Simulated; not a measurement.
# Ga2O6B2, r2SCAN: a self-consistent calculation at fixed positions

Program: an electronic-structure code (development build), plane waves with its own PAW datasets. The cell is a crystal's, with a point defect. It was generated, and needn't be a real material.

## Input

Lengths are in Å, energies in eV and positions fractional. Keys for the starting density, mixing and convergence are left out.

```yaml
crystal:
  lattice:
    - [2.136509, 3.913462, -0.047841]
    - [-2.311227, 4.014335, -0.042674]
    - [0.052892, -2.696684, 4.610064]
  atoms:
    - { symbol: Ga, position: [0.002017, 0.995551, 0.998378] }
    - { symbol: Ga, position: [0.504991, 0.482361, 0.491669] }
    - { symbol: O, position: [0.240173, 0.248408, 0.742895] }
    - { symbol: B, position: [0.738223, 0.747217, 0.244283] }
    - { symbol: O, position: [0.539465, 0.262005, 0.741063] }
    - { symbol: O, position: [0.968477, 0.565045, 0.763312] }
    - { symbol: O, position: [0.242314, 0.943998, 0.734166] }
    - { symbol: B, position: [0.43307, 0.766297, 0.258043] }
    - { symbol: O, position: [0.050978, 0.442804, 0.247606] }
    - { symbol: O, position: [0.735321, 0.075435, 0.264256] }
kpoints:
  mp_grid: { grid: [5, 5, 4], shift: [0.0, 0.0, 0.0] }
magnetization:
  spin_polarized: false
scf:
  occupations: { method: fermi_dirac }
  lower_state_search: "off"
hamiltonian:
  pseudopotentials: { kind: paw }
  xc: r2scan
basis:
  ecutwfc: 500
```

## Result

- Free energy: -11287.5704 eV per cell, -1128.7570 eV per atom (its zero depends on the PAW datasets)
- Energy extrapolated to zero smearing: -11287.5218 eV per cell
- Valence electrons: 68
- k-points at the start of the run: 51
- Spin: not polarised

Electrons near each atom are the smooth valence density's integral over a sphere (radii in Å: Ga 1.40, O 0.95, B 1.15). The spheres may overlap, only waves up to 11 Å⁻¹ are summed, and the values aren't ionic charges.

| Atom | Electrons |
|---|---|
| Ga 1 | 13.22 |
| Ga 2 | 13.54 |
| O 3 | 6.29 |
| B 4 | 4.82 |
| O 5 | 5.92 |
| O 6 | 6.02 |
| O 7 | 5.88 |
| B 8 | 3.57 |
| O 9 | 5.99 |
| O 10 | 5.95 |

Long-wave Fourier components of the smooth valence density, as the integral over the cell of the density times exp(-iG·r), in electrons:

| h k l | d, Å | Re | Im |
|---|---|---|---|
| 0 0 1 | 4.579 | -1.04 | 5.03 |
| 1 1 -1 | 3.829 | -2.41 | 1.48 |
| 0 1 0 | 3.789 | -0.20 | -6.84 |
| 1 0 0 | 3.653 | 2.94 | -2.90 |
| 0 1 -1 | 3.439 | 13.0 | 1.43 |
| 1 1 0 | 3.397 | 9.59 | 3.96 |
| 1 0 -1 | 3.347 | 8.88 | 0.94 |
| 1 1 -2 | 2.625 | 25.6 | -3.16 |
| 0 1 1 | 2.581 | 19.2 | 2.07 |
| 1 0 1 | 2.532 | 25.8 | -1.67 |
| 1 2 -1 | 2.316 | 8.98 | -0.05 |
| 0 0 2 | 2.289 | -6.87 | 0.74 |
| 0 1 -2 | 2.265 | 0.76 | 5.99 |
| 1 0 -2 | 2.242 | -0.76 | 2.36 |

This state isn't known to be the ground state.
